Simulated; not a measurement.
# Sn4Y2, a composed functional: a self-consistent calculation at fixed positions

Program: an electronic-structure code (development build), plane waves with its own PAW datasets. The cell is a known structure type with other elements put in, at an estimated volume. It was generated, and needn't be a real material.

## Input

Lengths are in Å, energies in eV and positions fractional. Keys for the starting density, mixing and convergence are left out.

```yaml
crystal:
  lattice:
    - [4.354986, 0.0, 0.0]
    - [2.177493, -8.324532, 0.0]
    - [0.0, 0.0, -4.273019]
  atoms:
    - { symbol: Sn, position: [0.4401, 0.1198, 0.75] }
    - { symbol: Sn, position: [0.5599, 0.8802, 0.25] }
    - { symbol: Sn, position: [0.7492, 0.5016, 0.75] }
    - { symbol: Sn, position: [0.2508, 0.4984, 0.25] }
    - { symbol: "Y", position: [0.1034, 0.7932, 0.75] }
    - { symbol: "Y", position: [0.8966, 0.2068, 0.25] }
kpoints:
  mp_grid: { grid: [4, 2, 4], shift: [0.5, 0.5, 0.5] }
magnetization:
  spin_polarized: false
scf:
  occupations: { method: fermi_dirac }
  lower_state_search: "off"
hamiltonian:
  pseudopotentials: { kind: paw }
  xc:
    exchange: { pbe: { weight: 1.0, kappa: 0.902, mu: 0.1365 } }
    correlation: { pbe: { weight: 1.0, beta: 0.0687 } }
basis:
  ecutwfc: 420
```

## Result

- Free energy: -31404.8426 eV per cell, -5234.1404 eV per atom (its zero depends on the PAW datasets)
- Energy extrapolated to zero smearing: -31404.7913 eV per cell
- Valence electrons: 78
- k-points at the start of the run: 8
- Spin: not polarised

Electrons near each atom are the smooth valence density's integral over a sphere (radii in Å: Sn 1.40, Y 1.40). The spheres may overlap, only waves up to 11 Å⁻¹ are summed, and the values aren't ionic charges.

| Atom | Electrons |
|---|---|
| Sn 1 | 12.33 |
| Sn 2 | 12.33 |
| Sn 3 | 12.26 |
| Sn 4 | 12.26 |
| Y 5 | 8.89 |
| Y 6 | 8.89 |

Long-wave Fourier components of the smooth valence density, as its integral over the cell times exp(-iG·r), in electrons:

| h k l | d, Å | Re | Im |
|---|---|---|---|
| 0 1 0 | 8.325 | -1.71 | 0.00 |
| 1 0 0 | 4.213 | -7.84 | 0.00 |
| 1 1 0 | 4.213 | -7.86 | 0.00 |
| 0 2 0 | 4.162 | 9.53 | 0.00 |
| 0 1 1 | 3.801 | 0.41 | 0.00 |
| 0 1 -1 | 3.801 | -0.41 | 0.00 |
| 1 2 0 | 3.426 | -11.9 | 0.00 |
| 1 -1 0 | 3.426 | -11.9 | 0.00 |
| 1 0 1 | 3.000 | -4.05 | 0.00 |
| 1 0 -1 | 3.000 | 4.05 | 0.00 |
| 1 1 1 | 3.000 | 4.06 | 0.00 |
| 1 1 -1 | 3.000 | -4.06 | 0.00 |
| 0 2 1 | 2.982 | 11.2 | 0.00 |
| 0 2 -1 | 2.982 | -11.2 | 0.00 |

This state isn't known to be the ground state.
